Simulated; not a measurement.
# Al4F8Mg2, PBE: a self-consistent calculation at fixed positions

Program: an electronic-structure code (development build), plane waves with its own PAW datasets. The cell is a known structure type with other elements put in, then strained and with its atoms displaced. It was generated, and needn't be a real material.

## Input

Lengths are in Å, energies in eV and positions fractional. Keys for the starting density, mixing and convergence are left out.

```yaml
crystal:
  lattice:
    - [-0.003158, 4.110857, 4.281593]
    - [4.282565, -0.04626, 4.324695]
    - [4.262257, 4.13365, -0.025951]
  atoms:
    - { symbol: Al, position: [0.632792, 0.616024, 0.619571] }
    - { symbol: Al, position: [0.11722, 0.619967, 0.641458] }
    - { symbol: Al, position: [0.614695, 0.6174, 0.129996] }
    - { symbol: Al, position: [0.626728, 0.135512, 0.618309] }
    - { symbol: F, position: [0.348286, 0.37556, 0.356562] }
    - { symbol: F, position: [0.330192, 0.901318, 0.86975] }
    - { symbol: F, position: [0.371083, 0.369052, 0.895831] }
    - { symbol: F, position: [0.894221, 0.324047, 0.888919] }
    - { symbol: F, position: [0.908878, 0.363091, 0.371572] }
    - { symbol: F, position: [0.891755, 0.883793, 0.893395] }
    - { symbol: F, position: [0.364054, 0.915826, 0.36597] }
    - { symbol: F, position: [0.872342, 0.893915, 0.346575] }
    - { symbol: Mg, position: [2.2e-05, 0.00087, 0.00754] }
    - { symbol: Mg, position: [0.244982, 0.246457, 0.255074] }
kpoints:
  mp_grid: { grid: [4, 4, 4], shift: [0.5, 0.5, 0.0] }
magnetization:
  spin_polarized: false
scf:
  occupations: { method: fermi_dirac }
  lower_state_search: "off"
hamiltonian:
  pseudopotentials: { kind: paw }
  xc: pbe
basis:
  ecutwfc: 420
```

## Result

- Free energy: -12461.2861 eV per cell, -890.0919 eV per atom (its zero depends on the PAW datasets)
- Energy extrapolated to zero smearing: -12461.2618 eV per cell
- Valence electrons: 88
- k-points at the start of the run: 32
- Spin: not polarised

Electrons near each atom are the smooth valence density's integral over a sphere (radii in Å: Al 1.40, F 0.96, Mg 1.40). The spheres may overlap, only waves up to 11 Å⁻¹ are summed, and the values aren't ionic charges.

| Atom | Electrons |
|---|---|
| Al 1 | 2.16 |
| Al 2 | 2.13 |
| Al 3 | 2.07 |
| Al 4 | 2.13 |
| F 5 | 6.85 |
| F 6 | 6.85 |
| F 7 | 6.82 |
| F 8 | 6.87 |
| F 9 | 6.86 |
| F 10 | 6.83 |
| F 11 | 6.84 |
| F 12 | 6.84 |
| Mg 13 | 13.69 |
| Mg 14 | 13.09 |

Long-wave Fourier components of the smooth valence density, as its integral over the cell times exp(-iG·r), in electrons:

| h k l | d, Å | Re | Im |
|---|---|---|---|
| 0 1 0 | 4.942 | 10.7 | -10.9 |
| 0 0 1 | 4.911 | 8.93 | -9.54 |
| 1 0 0 | 4.876 | 10.9 | -10.3 |
| 1 1 1 | 4.870 | 11.4 | 11.1 |
| 1 1 0 | 4.316 | 0.35 | -0.40 |
| 0 1 1 | 4.274 | 0.61 | -0.17 |
| 1 0 1 | 4.145 | 1.44 | -0.29 |
| 1 2 1 | 3.043 | 15.9 | -0.67 |
| 1 0 -1 | 3.031 | 15.0 | 0.83 |
| 0 1 -1 | 3.014 | 15.4 | -0.11 |
| 1 -1 0 | 2.984 | 15.9 | 1.08 |
| 1 1 2 | 2.967 | 15.5 | -0.96 |
| 2 1 1 | 2.965 | 16.1 | -0.94 |
| 1 2 0 | 2.606 | 5.99 | 5.90 |

This state isn't known to be the ground state.
